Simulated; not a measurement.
# K2CuWO6, a composed functional: a self-consistent calculation at fixed positions

Program: an electronic-structure code (development build), plane waves with its own PAW datasets. The cell is a known structure type with other elements put in, then strained and with its atoms displaced. It was generated, and needn't be a real material.

## Input

Lengths are in Å, energies in eV and positions fractional. Keys for the starting density, mixing and convergence are left out.

```yaml
crystal:
  lattice:
    - [-0.031457, 5.607156, -0.047668]
    - [5.523922, -0.031457, -0.0249]
    - [2.765556, 2.824843, -4.38787]
  atoms:
    - { symbol: K, position: [0.749678, 0.257304, 0.488802] }
    - { symbol: K, position: [0.26232, 0.760674, 0.48783] }
    - { symbol: Cu, position: [0.006625, 0.996026, 0.00574], spin: 1.0 }
    - { symbol: W, position: [0.495066, 0.504384, 0.994725], spin: 1.0 }
    - { symbol: O, position: [0.237, 0.274601, 0.989591] }
    - { symbol: O, position: [0.27628, 0.755242, 0.986857] }
    - { symbol: O, position: [0.758689, 0.730567, 0.002493] }
    - { symbol: O, position: [0.724883, 0.243377, 0.999675] }
    - { symbol: O, position: [0.278453, 0.28721, 0.441349] }
    - { symbol: O, position: [0.733792, 0.729316, 0.550172] }
kpoints:
  mp_grid: { grid: [4, 4, 4], shift: [0.5, 0.5, 0.5] }
magnetization:
  spin_polarized: true
scf:
  occupations: { method: gaussian, width: 0.0778 }
hamiltonian:
  pseudopotentials: { kind: paw }
  xc:
    exchange: { pbe: { weight: 1.0, kappa: 0.74, mu: 0.1895 } }
    correlation: lyp
basis:
  ecutwfc: 420
```

## Result

- Free energy: -23394.4209 eV per cell, -2339.4421 eV per atom (its zero depends on the PAW datasets)
- Energy extrapolated to zero smearing: -23394.4076 eV per cell
- Valence electrons: 87
- k-points at the start of the run: 32
- Spin: collinear
- Total spin moment of the cell: about 2.0 μB

Electrons near each atom are the smooth valence density's integral over a sphere (radii in Å: K 1.40, Cu 1.40, W 1.40, O 0.95). The spheres may overlap, only waves up to 11 Å⁻¹ are summed, and the values aren't ionic charges. The spin moments are the program's own, from other spheres that don't overlap.

| Atom | Electrons | Spin moment, μB |
|---|---|---|
| K 1 | 7.89 | 0.00 |
| K 2 | 7.88 | 0.00 |
| Cu 3 | 18.56 | 0.38 |
| W 4 | 13.38 | -0.04 |
| O 5 | 5.65 | 0.18 |
| O 6 | 5.69 | 0.14 |
| O 7 | 5.61 | 0.29 |
| O 8 | 5.60 | 0.27 |
| O 9 | 5.59 | 0.35 |
| O 10 | 5.60 | 0.30 |

Long-wave Fourier components of the smooth valence density, as its integral over the cell times exp(-iG·r), in electrons:

| h k l | d, Å | Re | Im |
|---|---|---|---|
| 1 0 1 | 4.750 | 4.62 | -1.92 |
| 0 1 1 | 4.683 | 3.57 | -0.22 |
| 1 0 0 | 4.677 | 3.43 | -0.92 |
| 0 1 0 | 4.644 | 3.61 | 0.80 |
| 0 0 1 | 4.351 | 23.9 | -0.78 |
| 1 -1 0 | 3.957 | 22.5 | -0.23 |
| 1 1 1 | 3.912 | 22.5 | -0.70 |
| 1 1 2 | 2.936 | 22.6 | 0.38 |
| 1 -1 1 | 2.936 | 22.4 | -0.06 |
| 1 -1 -1 | 2.920 | 22.5 | -0.19 |
| 1 1 0 | 2.883 | 22.2 | -0.35 |
| 2 0 1 | 2.803 | 21.8 | -2.21 |
| 0 2 1 | 2.762 | 21.4 | -1.34 |
| 1 0 2 | 2.594 | 11.8 | -2.06 |

This state isn't known to be the ground state.
